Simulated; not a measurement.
# La2Co2O3GeB, r2SCAN: a self-consistent calculation at fixed positions

Program: an electronic-structure code (development build), plane waves with its own PAW datasets. The cell is a crystal's, with a point defect. It was generated, and needn't be a real material.

## Input

Lengths are in Å, energies in eV and positions fractional. Keys for the starting density, mixing and convergence are left out.

```yaml
crystal:
  lattice:
    - [-0.013838, 3.82486, -0.028742]
    - [3.854731, -0.013838, -0.037144]
    - [2.004524, 1.97057, -8.553194]
  atoms:
    - { symbol: La, position: [0.678494, 0.674896, 0.629634] }
    - { symbol: La, position: [0.316689, 0.290518, 0.367926] }
    - { symbol: Co, position: [0.987908, 0.475296, 0.007532] }
    - { symbol: Co, position: [0.486339, 0.006936, 0.998877] }
    - { symbol: O, position: [0.239332, 0.762045, 0.502829] }
    - { symbol: O, position: [0.741199, 0.261275, 0.502788] }
    - { symbol: O, position: [0.515893, 0.49769, 0.999398] }
    - { symbol: Ge, position: [0.108377, 0.091538, 0.8095] }
    - { symbol: B, position: [0.901698, 0.900995, 0.191087] }
kpoints:
  mp_grid: { grid: [5, 5, 2], shift: [0.0, 0.0, 0.0] }
magnetization:
  spin_polarized: false
scf:
  occupations: { method: cold, width: 0.0541 }
  lower_state_search: "off"
hamiltonian:
  pseudopotentials: { kind: paw }
  xc: r2scan
basis:
  ecutwfc: 500
```

## Result

- Free energy: -28960.6470 eV per cell, -3217.8497 eV per atom (its zero depends on the PAW datasets)
- Energy extrapolated to zero smearing: -28960.6462 eV per cell
- Valence electrons: 91
- k-points at the start of the run: 26
- Spin: not polarised

Electrons near each atom are the smooth valence density's integral over a sphere (radii in Å: La 1.40, Co 1.39, O 0.95, Ge 1.40, B 1.15). The spheres may overlap, only waves up to 11 Å⁻¹ are summed, and the values aren't ionic charges.

| Atom | Electrons |
|---|---|
| La 1 | 8.67 |
| La 2 | 8.57 |
| Co 3 | 17.11 |
| Co 4 | 17.03 |
| O 5 | 5.92 |
| O 6 | 5.89 |
| O 7 | 5.76 |
| Ge 8 | 13.10 |
| B 9 | 2.30 |

Long-wave Fourier components of the smooth valence density, as its integral over the cell times exp(-iG·r), in electrons:

| h k l | d, Å | Re | Im |
|---|---|---|---|
| 0 0 1 | 8.518 | 19.5 | 9.25 |
| 0 0 2 | 4.259 | 33.6 | 4.91 |
| 0 1 1 | 3.775 | 0.53 | 2.65 |
| 1 0 1 | 3.744 | 1.82 | 3.80 |
| 0 1 0 | 3.743 | 1.88 | -8.11 |
| 1 0 0 | 3.720 | 0.38 | -5.47 |
| 0 1 2 | 3.218 | 1.36 | 8.12 |
| 1 0 2 | 3.195 | 2.28 | 7.63 |
| 0 1 -1 | 3.160 | 1.51 | -10.9 |
| 1 0 -1 | 3.150 | 0.40 | -7.03 |
| 0 0 3 | 2.839 | 15.9 | -4.29 |
| 1 -1 0 | 2.725 | -11.3 | -3.82 |
| 1 1 1 | 2.705 | -11.3 | -2.52 |
| 1 -1 -1 | 2.598 | -12.3 | -7.52 |

This state isn't known to be the ground state.
